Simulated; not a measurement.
# LiN6B3Eu4, PBE: a self-consistent calculation at fixed positions

Program: an electronic-structure code (development build), plane waves with its own PAW datasets. The cell matches entry 8103448 of the Crystallography Open Database, at 1.025 times its volume per atom.

## Input

Lengths are in Å, energies in eV and positions fractional. Keys for the starting density, mixing and convergence are left out.

```yaml
crystal:
  lattice:
    - [-3.742996, 3.742996, 3.742996]
    - [3.742996, -3.742996, 3.742996]
    - [3.742996, 3.742996, -3.742996]
  atoms:
    - { symbol: Li, position: [0.0, 0.0, 0.0] }
    - { symbol: "N", position: [0.0, 0.316, 0.316] }
    - { symbol: "N", position: [0.316, 0.0, 0.316] }
    - { symbol: "N", position: [0.0, 0.684, 0.684] }
    - { symbol: "N", position: [0.684, 0.0, 0.684] }
    - { symbol: "N", position: [0.316, 0.316, 0.0] }
    - { symbol: "N", position: [0.684, 0.684, 0.0] }
    - { symbol: B, position: [0.0, 0.5, 0.5] }
    - { symbol: B, position: [0.5, 0.0, 0.5] }
    - { symbol: B, position: [0.5, 0.5, 0.0] }
    - { symbol: Eu, position: [0.5, 0.5, 0.5] }
    - { symbol: Eu, position: [0.5, 0.0, 0.0] }
    - { symbol: Eu, position: [0.0, 0.0, 0.5] }
    - { symbol: Eu, position: [0.0, 0.5, 0.0] }
kpoints:
  mp_grid: { grid: [4, 4, 4], shift: [0.5, 0.5, 0.5] }
magnetization:
  spin_polarized: false
scf:
  occupations: { method: fermi_dirac }
  lower_state_search: "off"
hamiltonian:
  pseudopotentials: { kind: paw }
  xc: pbe
basis:
  ecutwfc: 420
```

## Result

- Free energy: -38030.4540 eV per cell, -2716.4610 eV per atom (its zero depends on the PAW datasets)
- Energy extrapolated to zero smearing: -38028.7628 eV per cell
- Valence electrons: 110
- k-points at the start of the run: 6
- Spin: not polarised

Electrons near each atom are the smooth valence density's integral over a sphere (radii in Å: Li 1.40, N 1.02, B 1.15, Eu 1.40). The spheres may overlap, only waves up to 11 Å⁻¹ are summed, and the values aren't ionic charges.

| Atom | Electrons |
|---|---|
| Li 1 | 2.78 |
| N 2 | 5.01 |
| N 3 | 5.01 |
| N 4 | 5.01 |
| N 5 | 5.01 |
| N 6 | 5.01 |
| N 7 | 5.01 |
| B 8 | 4.15 |
| B 9 | 4.15 |
| B 10 | 4.15 |
| Eu 11 | 14.74 |
| Eu 12 | 14.74 |
| Eu 13 | 14.74 |
| Eu 14 | 14.74 |

Long-wave Fourier components of the smooth valence density, as its integral over the cell times exp(-iG·r), in electrons:

| h k l | d, Å | Re | Im |
|---|---|---|---|
| 0 0 1 | 5.293 | 2.00 | 0.00 |
| 0 1 0 | 5.293 | 2.00 | 0.00 |
| 0 1 -1 | 5.293 | 2.00 | 0.00 |
| 1 0 0 | 5.293 | 2.00 | 0.00 |
| 1 0 -1 | 5.293 | 2.00 | 0.00 |
| 1 -1 0 | 5.293 | 2.00 | 0.00 |
| 1 1 -1 | 3.743 | -28.0 | 0.00 |
| 1 -1 1 | 3.743 | -28.0 | 0.00 |
| 1 -1 -1 | 3.743 | -28.0 | 0.00 |
| 0 1 1 | 3.056 | -10.0 | 0.00 |
| 0 1 -2 | 3.056 | -10.0 | 0.00 |
| 0 2 -1 | 3.056 | -10.0 | 0.00 |
| 1 0 1 | 3.056 | -10.0 | 0.00 |
| 1 0 -2 | 3.056 | -10.0 | 0.00 |

This state isn't known to be the ground state.
